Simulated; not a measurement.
# Al2Be2O6, a composed functional: a self-consistent calculation at fixed positions

Program: an electronic-structure code (development build), plane waves with its own PAW datasets. The cell is a known structure type with other elements put in, at an estimated volume. It was generated, and needn't be a real material.

## Input

Lengths are in Å, energies in eV and positions fractional. Keys for the starting density, mixing and convergence are left out.

```yaml
crystal:
  lattice:
    - [4.560983, 0.0, 0.0]
    - [-2.280492, 3.949933, 0.0]
    - [-2.280492, 1.316644, 4.681419]
  atoms:
    - { symbol: Al, position: [0.0, 0.0, 0.0] }
    - { symbol: Al, position: [0.5, 0.5, 0.5] }
    - { symbol: Be, position: [0.25, 0.75, 0.75] }
    - { symbol: Be, position: [0.75, 0.25, 0.25] }
    - { symbol: O, position: [0.94064, 0.75, 0.75] }
    - { symbol: O, position: [0.25, 0.44064, 0.75] }
    - { symbol: O, position: [0.55936, 0.05936, 0.75] }
    - { symbol: O, position: [0.05936, 0.25, 0.25] }
    - { symbol: O, position: [0.75, 0.55936, 0.25] }
    - { symbol: O, position: [0.44064, 0.94064, 0.25] }
kpoints:
  mp_grid: { grid: [5, 5, 4], shift: [0.0, 0.0, 0.0] }
magnetization:
  spin_polarized: false
scf:
  occupations: { method: fermi_dirac }
  lower_state_search: "off"
hamiltonian:
  pseudopotentials: { kind: paw }
  xc: { exchange: r2scan, correlation: pbe }
basis:
  ecutwfc: 500
```

## Result

- Free energy: -4686.8168 eV per cell, -468.6817 eV per atom (its zero depends on the PAW datasets)
- Energy extrapolated to zero smearing: -4686.7090 eV per cell
- Valence electrons: 46
- k-points at the start of the run: 33
- Spin: not polarised

Electrons near each atom are the smooth valence density's integral over a sphere (radii in Å: Al 1.40, Be 1.31, O 0.95). The spheres may overlap, only waves up to 11 Å⁻¹ are summed, and the values aren't ionic charges.

| Atom | Electrons |
|---|---|
| Al 1 | 3.15 |
| Al 2 | 3.15 |
| Be 3 | 6.76 |
| Be 4 | 6.76 |
| O 5 | 5.86 |
| O 6 | 5.86 |
| O 7 | 5.85 |
| O 8 | 5.86 |
| O 9 | 5.86 |
| O 10 | 5.85 |

Long-wave Fourier components of the smooth valence density, as its integral over the cell times exp(-iG·r), in electrons:

| h k l | d, Å | Re | Im |
|---|---|---|---|
| 0 1 1 | 3.443 | -2.74 | 0.00 |
| 1 0 -1 | 3.443 | -2.74 | 0.00 |
| 1 -1 0 | 3.443 | -2.74 | 0.00 |
| 0 1 -1 | 2.624 | 3.47 | 0.00 |
| 1 0 1 | 2.624 | 3.47 | 0.00 |
| 1 -1 -2 | 2.624 | 3.47 | 0.00 |
| 0 0 2 | 2.341 | -22.9 | 0.00 |
| 1 1 0 | 2.280 | -10.1 | 0.00 |
| 1 -2 -1 | 2.280 | -10.1 | 0.00 |
| 2 -1 -1 | 2.280 | -10.1 | 0.00 |
| 1 1 1 | 2.050 | -16.1 | 0.00 |
| 1 1 -1 | 2.050 | 16.1 | 0.00 |
| 1 -2 0 | 2.050 | -16.1 | 0.00 |
| 2 -1 0 | 2.050 | 16.1 | 0.00 |

This state isn't known to be the ground state.
